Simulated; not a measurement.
# LaBi2O4IPt, PBE: a self-consistent calculation at fixed positions

Program: an electronic-structure code (development build), plane waves with its own PAW datasets. The cell is a crystal's, with a point defect. It was generated, and needn't be a real material.

## Input

Lengths are in Å, energies in eV and positions fractional. Keys for the starting density, mixing and convergence are left out.

```yaml
crystal:
  lattice:
    - [4.057211, 0.004728, -0.017677]
    - [0.004728, 4.045964, 0.000206]
    - [-0.042662, 0.000496, 9.765574]
  atoms:
    - { symbol: La, position: [0.995198, 0.958175, 0.998584] }
    - { symbol: Bi, position: [0.520191, 0.515526, 0.748436] }
    - { symbol: Bi, position: [0.473911, 0.499688, 0.27769] }
    - { symbol: O, position: [0.478429, 0.988535, 0.83505] }
    - { symbol: O, position: [0.98491, 0.512357, 0.861964] }
    - { symbol: O, position: [0.47345, 0.965679, 0.165225] }
    - { symbol: O, position: [0.995294, 0.458411, 0.138363] }
    - { symbol: I, position: [0.986224, 0.986063, 0.489433] }
    - { symbol: Pt, position: [0.466302, 0.580966, 0.501528] }
kpoints:
  mp_grid: { grid: [5, 5, 2], shift: [0.0, 0.0, 0.5] }
magnetization:
  spin_polarized: false
scf:
  occupations: { method: cold, width: 0.0108 }
  lower_state_search: "off"
hamiltonian:
  pseudopotentials: { kind: paw }
  xc: pbe
total_charge: 1
basis:
  ecutwfc: 420
```

## Result

- Free energy: -53360.8335 eV per cell, -5928.9815 eV per atom (its zero depends on the PAW datasets)
- Energy extrapolated to zero smearing: -53360.8334 eV per cell
- Valence electrons: 99
- k-points at the start of the run: 25
- Spin: not polarised

Electrons near each atom are the smooth valence density's integral over a sphere (radii in Å: La 1.40, Bi 1.40, O 0.95, I 1.40, Pt 1.40). The spheres may overlap, only waves up to 11 Å⁻¹ are summed, and the values aren't ionic charges.

| Atom | Electrons |
|---|---|
| La 1 | 8.23 |
| Bi 2 | 12.88 |
| Bi 3 | 12.99 |
| O 4 | 5.65 |
| O 5 | 5.65 |
| O 6 | 5.58 |
| O 7 | 5.56 |
| I 8 | 15.12 |
| Pt 9 | 17.55 |

Long-wave Fourier components of the smooth valence density, as its integral over the cell times exp(-iG·r), in electrons:

| h k l | d, Å | Re | Im |
|---|---|---|---|
| 0 0 1 | 9.765 | -12.2 | -0.65 |
| 0 0 2 | 4.883 | 6.39 | 5.20 |
| 1 0 0 | 4.057 | -14.5 | -2.87 |
| 0 1 0 | 4.046 | -13.5 | 10.7 |
| 1 0 -1 | 3.758 | 12.7 | 2.85 |
| 0 1 1 | 3.738 | 3.76 | -6.66 |
| 0 1 -1 | 3.738 | 7.00 | -4.76 |
| 1 0 1 | 3.735 | 6.68 | 0.68 |
| 0 0 3 | 3.255 | -30.7 | -2.80 |
| 1 0 -2 | 3.134 | 22.3 | 0.44 |
| 0 1 2 | 3.115 | 16.4 | 5.23 |
| 0 1 -2 | 3.115 | 18.3 | 7.28 |
| 1 0 2 | 3.107 | 21.9 | -1.49 |
| 1 1 0 | 2.868 | 20.9 | -4.60 |

This state isn't known to be the ground state.
